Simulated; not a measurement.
# CsCl, a composed functional: a self-consistent calculation at fixed positions

Program: an electronic-structure code (development build), plane waves with its own PAW datasets. The cell is a known structure type with other elements put in, then strained and with its atoms displaced. It was generated, and needn't be a real material.

## Input

Lengths are in Å, energies in eV and positions fractional. Keys for the starting density, mixing and convergence are left out.

```yaml
crystal:
  lattice:
    - [3.837944, 0.015346, 0.003937]
    - [0.015346, 3.849392, 0.009398]
    - [0.003937, 0.009398, 3.841273]
  atoms:
    - { symbol: Cs, position: [0.942673, 0.023407, 0.013462] }
    - { symbol: Cl, position: [0.493925, 0.500195, 0.499395] }
kpoints:
  mp_grid: { grid: [5, 5, 5], shift: [0.0, 0.5, 0.5] }
magnetization:
  spin_polarized: false
scf:
  occupations: { method: fermi_dirac }
  lower_state_search: "off"
hamiltonian:
  pseudopotentials: { kind: paw }
  xc: { exchange: rpbe, correlation: lyp }
basis:
  ecutwfc: 420
```

## Result

- Free energy: -6763.4966 eV per cell, -3381.7483 eV per atom (its zero depends on the PAW datasets)
- Energy extrapolated to zero smearing: -6763.4966 eV per cell
- Valence electrons: 16
- k-points at the start of the run: 63
- Spin: not polarised

Electrons near each atom are the smooth valence density's integral over a sphere (radii in Å: Cs 1.40, Cl 1.28). The spheres may overlap, only waves up to 11 Å⁻¹ are summed, and the values aren't ionic charges.

| Atom | Electrons |
|---|---|
| Cs 1 | 6.76 |
| Cl 2 | 6.31 |

Long-wave Fourier components of the smooth valence density, as its integral over the cell times exp(-iG·r), in electrons:

| h k l | d, Å | Re | Im |
|---|---|---|---|
| 0 1 0 | 3.849 | -0.33 | -0.65 |
| 0 0 1 | 3.841 | -0.30 | -0.39 |
| 1 0 0 | 3.838 | -0.57 | 1.39 |
| 1 1 0 | 2.729 | 5.45 | 0.62 |
| 0 1 1 | 2.726 | 5.43 | -0.54 |
| 1 0 1 | 2.718 | 5.37 | 0.77 |
| 0 1 -1 | 2.712 | 5.43 | -0.16 |
| 1 0 -1 | 2.712 | 5.20 | 1.12 |
| 1 -1 0 | 2.707 | 5.12 | 1.26 |
| 1 1 1 | 2.230 | -0.74 | 0.08 |
| 1 1 -1 | 2.219 | -0.78 | 0.29 |
| 1 -1 -1 | 2.215 | -0.93 | 0.61 |
| 1 -1 1 | 2.211 | -0.83 | 0.41 |
| 0 2 0 | 1.925 | 1.59 | -0.12 |

This state isn't known to be the ground state.
